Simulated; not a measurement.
# Na8Li4As20, r2SCAN: a self-consistent calculation at fixed positions

Program: an electronic-structure code (development build), plane waves with its own PAW datasets. The cell is a slab in vacuum. It was generated, and needn't be a real material.

## Input

Lengths are in Å, energies in eV and positions fractional. Keys for the starting density, mixing and convergence are left out.

```yaml
crystal:
  lattice:
    - [6.287742, 0.0, 0.0]
    - [0.002309, 7.677967, 0.0]
    - [0.0, 0.0, 30.48770346]
  atoms:
    - { symbol: Na, position: [0.005395, 0.186856, 0.36545385] }
    - { symbol: Na, position: [0.995131, 0.175613, 0.60029336] }
    - { symbol: Na, position: [0.476543, 0.445287, 0.4866971] }
    - { symbol: Na, position: [0.466405, 0.468725, 0.72119907] }
    - { symbol: Na, position: [0.036567, 0.702897, 0.38151616] }
    - { symbol: Na, position: [0.056475, 0.717359, 0.61187868] }
    - { symbol: Na, position: [0.527282, 0.913087, 0.46249438] }
    - { symbol: Na, position: [0.535432, 0.915092, 0.69732206] }
    - { symbol: Li, position: [0.559301, 0.889386, 0.33676858] }
    - { symbol: Li, position: [0.601721, 0.898442, 0.56695155] }
    - { symbol: Li, position: [0.047768, 0.816066, 0.27880093] }
    - { symbol: Li, position: [0.067992, 0.808562, 0.50576099] }
    - { symbol: As, position: [0.515501, 0.437244, 0.37056206] }
    - { symbol: As, position: [0.492939, 0.431674, 0.60607871] }
    - { symbol: As, position: [0.983662, 0.186994, 0.48494542] }
    - { symbol: As, position: [0.988476, 0.166801, 0.71424733] }
    - { symbol: As, position: [0.744805, 0.717183, 0.28949336] }
    - { symbol: As, position: [0.723463, 0.717799, 0.51937637] }
    - { symbol: As, position: [0.248815, 0.708269, 0.45809534] }
    - { symbol: As, position: [0.248568, 0.707721, 0.68599423] }
    - { symbol: As, position: [0.773934, 0.441285, 0.4148336] }
    - { symbol: As, position: [0.745181, 0.433449, 0.64472428] }
    - { symbol: As, position: [0.207397, 0.454736, 0.33137365] }
    - { symbol: As, position: [0.20773, 0.446382, 0.56059205] }
    - { symbol: As, position: [0.670079, 0.178605, 0.29256732] }
    - { symbol: As, position: [0.682694, 0.155018, 0.52483394] }
    - { symbol: As, position: [0.251443, 0.166987, 0.44534154] }
    - { symbol: As, position: [0.24853, 0.179308, 0.67518698] }
    - { symbol: As, position: [0.21953, 0.919601, 0.33407738] }
    - { symbol: As, position: [0.223119, 0.913554, 0.56619576] }
    - { symbol: As, position: [0.754332, 0.933226, 0.39378558] }
    - { symbol: As, position: [0.788335, 0.942171, 0.6280739] }
kpoints:
  mp_grid: { grid: [3, 3, 1], shift: [0.0, 0.0, 0.0] }
magnetization:
  spin_polarized: false
scf:
  occupations: { method: gaussian, width: 0.0724 }
  lower_state_search: "off"
hamiltonian:
  pseudopotentials: { kind: paw }
  xc: r2scan
efield:
  axis: 3
  dipole_correction: true
  amplitude: -0.193
basis:
  ecutwfc: 500
```

## Result

- Free energy: -109998.3755 eV per cell, -3437.4492 eV per atom (its zero depends on the PAW datasets)
- Energy extrapolated to zero smearing: -109998.3430 eV per cell
- Valence electrons: 384
- k-points at the start of the run: 5
- Spin: not polarised

Electrons near each atom are the smooth valence density's integral over a sphere (radii in Å: Na 1.40, Li 1.40, As 1.40). The spheres may overlap, only waves up to 11 Å⁻¹ are summed, and the values aren't ionic charges.

| Atom | Electrons |
|---|---|
| Na 1 | 8.53 |
| Na 2 | 8.61 |
| Na 3 | 8.47 |
| Na 4 | 8.32 |
| Na 5 | 8.63 |
| Na 6 | 8.75 |
| Na 7 | 8.71 |
| Na 8 | 8.46 |
| Li 9 | 3.58 |
| Li 10 | 3.54 |
| Li 11 | 3.30 |
| Li 12 | 3.69 |
| As 13 | 14.23 |
| As 14 | 14.50 |
| As 15 | 14.35 |
| As 16 | 14.21 |
| As 17 | 13.79 |
| As 18 | 13.89 |
| As 19 | 13.99 |
| As 20 | 13.87 |
| As 21 | 14.15 |
| As 22 | 14.40 |
| As 23 | 13.91 |
| As 24 | 13.98 |
| As 25 | 13.50 |
| As 26 | 14.01 |
| As 27 | 14.20 |
| As 28 | 14.33 |
| As 29 | 13.95 |
| As 30 | 13.92 |
| As 31 | 13.86 |
| As 32 | 13.95 |

Long-wave Fourier components of the smooth valence density, as its integral over the cell times exp(-iG·r), in electrons:

| h k l | d, Å | Re | Im |
|---|---|---|---|
| 0 0 1 | 30.488 | -261 | 4.95 |
| 0 0 2 | 15.244 | 29.7 | -1.47 |
| 0 0 3 | 10.163 | 81.9 | -5.03 |
| 0 1 0 | 7.678 | 5.99 | -11.2 |
| 0 0 4 | 7.622 | -29.5 | 4.23 |
| 0 1 1 | 7.446 | 9.83 | 8.75 |
| 0 1 -1 | 7.446 | -15.9 | 5.67 |
| 0 1 2 | 6.857 | -4.68 | -3.00 |
| 0 1 -2 | 6.857 | 4.97 | 2.02 |
| 1 0 0 | 6.288 | 3.04 | -3.22 |
| 1 0 1 | 6.158 | 17.4 | 4.98 |
| 1 0 -1 | 6.158 | -23.4 | 2.34 |
| 0 1 3 | 6.126 | -17.6 | -0.46 |
| 0 1 -3 | 6.126 | 5.55 | -1.79 |

This state isn't known to be the ground state.
